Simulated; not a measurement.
# BaB2O5Cu, a composed functional: a self-consistent calculation at fixed positions

Program: an electronic-structure code (development build), plane waves with its own PAW datasets. The cell is strained, with displaced atoms. It was generated, and needn't be a real material.

## Input

Lengths are in Å, energies in eV and positions fractional. Keys for the starting density, mixing and convergence are left out.

```yaml
crystal:
  lattice:
    - [3.222614, 4.64822, 0.149845]
    - [3.22949, -4.653085, 0.096212]
    - [0.27277, -0.023423, -3.913151]
  atoms:
    - { symbol: Ba, position: [0.001411, 0.001162, 0.004335] }
    - { symbol: B, position: [0.491932, 0.872347, 0.58597] }
    - { symbol: B, position: [0.143971, 0.525804, 0.384467] }
    - { symbol: O, position: [0.248587, 0.73398, 0.499797] }
    - { symbol: O, position: [0.521793, 0.070233, 0.744922] }
    - { symbol: O, position: [0.927429, 0.447212, 0.24898] }
    - { symbol: O, position: [0.690436, 0.771708, 0.571465] }
    - { symbol: O, position: [0.209865, 0.309509, 0.481814] }
    - { symbol: Cu, position: [0.570935, 0.378885, 0.480301] }
kpoints:
  mp_grid: { grid: [4, 4, 5], shift: [0.5, 0.5, 0.0] }
magnetization:
  spin_polarized: false
scf:
  occupations: { method: fermi_dirac, width: 0.0257 }
  lower_state_search: "off"
hamiltonian:
  pseudopotentials: { kind: paw }
  xc: { exchange: { pbe: 0.34, slater: 0.66 }, correlation: lda }
basis:
  ecutwfc: 420
```

## Result

- Free energy: -15571.6308 eV per cell, -1730.1812 eV per atom (its zero depends on the PAW datasets)
- Energy extrapolated to zero smearing: -15571.6226 eV per cell
- Valence electrons: 65
- k-points at the start of the run: 40
- Spin: not polarised

Electrons near each atom are the smooth valence density's integral over a sphere (radii in Å: Ba 1.40, B 1.15, O 0.95, Cu 1.40). The spheres may overlap, only waves up to 11 Å⁻¹ are summed, and the values aren't ionic charges.

| Atom | Electrons |
|---|---|
| Ba 1 | 7.40 |
| B 2 | 5.74 |
| B 3 | 6.38 |
| O 4 | 6.20 |
| O 5 | 5.95 |
| O 6 | 5.91 |
| O 7 | 5.79 |
| O 8 | 5.81 |
| Cu 9 | 18.66 |

Long-wave Fourier components of the smooth valence density, as the integral over the cell of the density times exp(-iG·r), in electrons:

| h k l | d, Å | Re | Im |
|---|---|---|---|
| 0 1 0 | 5.304 | -8.35 | -8.42 |
| 1 0 0 | 5.300 | -10.5 | 3.10 |
| 1 -1 0 | 4.650 | 2.42 | -9.00 |
| 0 0 1 | 3.921 | -28.4 | -0.69 |
| 1 1 0 | 3.227 | 4.67 | 3.94 |
| 0 1 1 | 3.203 | 12.5 | 16.4 |
| 1 0 1 | 3.181 | 17.3 | -9.72 |
| 1 0 -1 | 3.123 | 18.7 | 9.09 |
| 0 1 -1 | 3.105 | 19.4 | -6.90 |
| 1 -1 -1 | 3.015 | -1.41 | 6.19 |
| 1 -1 1 | 2.980 | -4.36 | 7.92 |
| 1 -2 0 | 2.796 | 10.1 | 12.7 |
| 2 -1 0 | 2.794 | 5.94 | 16.9 |
| 0 2 0 | 2.652 | -0.96 | 16.7 |

This state isn't known to be the ground state.
